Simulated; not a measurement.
# Pb3C6Se6, PBE: a self-consistent calculation at fixed positions

Program: an electronic-structure code (development build), plane waves with its own PAW datasets. The cell is disordered. It was generated, and needn't be a real material.

## Input

Lengths are in Å, energies in eV and positions fractional. Keys for the starting density, mixing and convergence are left out.

```yaml
crystal:
  lattice:
    - [7.196909, -0.9474, 0.182097]
    - [0.873661, 6.142645, -0.811073]
    - [1.06383, 0.54623, 7.452984]
  atoms:
    - { symbol: Pb, position: [0.588561, 0.766013, 0.238924] }
    - { symbol: Pb, position: [0.852044, 0.155085, 0.984748] }
    - { symbol: Pb, position: [0.184041, 0.07312, 0.225278] }
    - { symbol: C, position: [0.028177, 0.546326, 0.024267] }
    - { symbol: C, position: [0.055717, 0.996935, 0.575442] }
    - { symbol: C, position: [0.081565, 0.804209, 0.818502] }
    - { symbol: C, position: [0.460303, 0.281753, 0.396618] }
    - { symbol: C, position: [0.265785, 0.54335, 0.189914] }
    - { symbol: C, position: [0.721489, 0.432606, 0.685435] }
    - { symbol: Se, position: [0.229033, 0.213643, 0.779888] }
    - { symbol: Se, position: [0.50385, 0.008707, 0.911047] }
    - { symbol: Se, position: [0.851205, 0.40976, 0.340871] }
    - { symbol: Se, position: [0.70861, 0.037502, 0.550511] }
    - { symbol: Se, position: [0.400387, 0.59844, 0.83603] }
    - { symbol: Se, position: [0.153557, 0.535866, 0.536623] }
kpoints:
  mp_grid: { grid: [3, 3, 3], shift: [0.5, 0.5, 0.0] }
magnetization:
  spin_polarized: false
scf:
  occupations: { method: fermi_dirac }
  lower_state_search: "off"
hamiltonian:
  pseudopotentials: { kind: paw }
  xc: pbe
basis:
  ecutwfc: 420
```

## Result

- Free energy: -70007.0814 eV per cell, -4667.1388 eV per atom (its zero depends on the PAW datasets)
- Energy extrapolated to zero smearing: -70006.9045 eV per cell
- Valence electrons: 162
- k-points at the start of the run: 14
- Spin: not polarised

Electrons near each atom are the smooth valence density's integral over a sphere (radii in Å: Pb 1.40, C 1.06, Se 1.40). The spheres may overlap, only waves up to 11 Å⁻¹ are summed, and the values aren't ionic charges.

| Atom | Electrons |
|---|---|
| Pb 1 | 11.82 |
| Pb 2 | 11.91 |
| Pb 3 | 11.86 |
| C 4 | 3.03 |
| C 5 | 3.06 |
| C 6 | 3.05 |
| C 7 | 2.99 |
| C 8 | 3.05 |
| C 9 | 2.98 |
| Se 10 | 14.74 |
| Se 11 | 14.88 |
| Se 12 | 14.69 |
| Se 13 | 14.66 |
| Se 14 | 14.65 |
| Se 15 | 14.59 |

Long-wave Fourier components of the smooth valence density, as its integral over the cell times exp(-iG·r), in electrons:

| h k l | d, Å | Re | Im |
|---|---|---|---|
| 0 0 1 | 7.452 | 0.33 | 9.55 |
| 1 0 0 | 7.173 | -3.94 | -8.44 |
| 0 1 0 | 6.252 | 6.06 | -17.2 |
| 1 0 1 | 5.623 | 3.40 | -19.3 |
| 0 1 -1 | 4.884 | 10.5 | -3.42 |
| 1 0 -1 | 4.808 | -32.7 | 2.00 |
| 1 1 0 | 4.744 | -9.83 | -4.30 |
| 0 1 1 | 4.701 | 20.1 | 6.68 |
| 1 -1 0 | 4.683 | -16.0 | 31.9 |
| 1 -1 1 | 4.221 | -3.08 | 5.20 |
| 1 1 1 | 4.142 | -21.5 | -13.1 |
| 1 1 -1 | 3.875 | 28.0 | -19.3 |
| 1 -1 -1 | 3.751 | 16.5 | -2.50 |
| 0 0 2 | 3.726 | -5.36 | 20.2 |

This state isn't known to be the ground state.
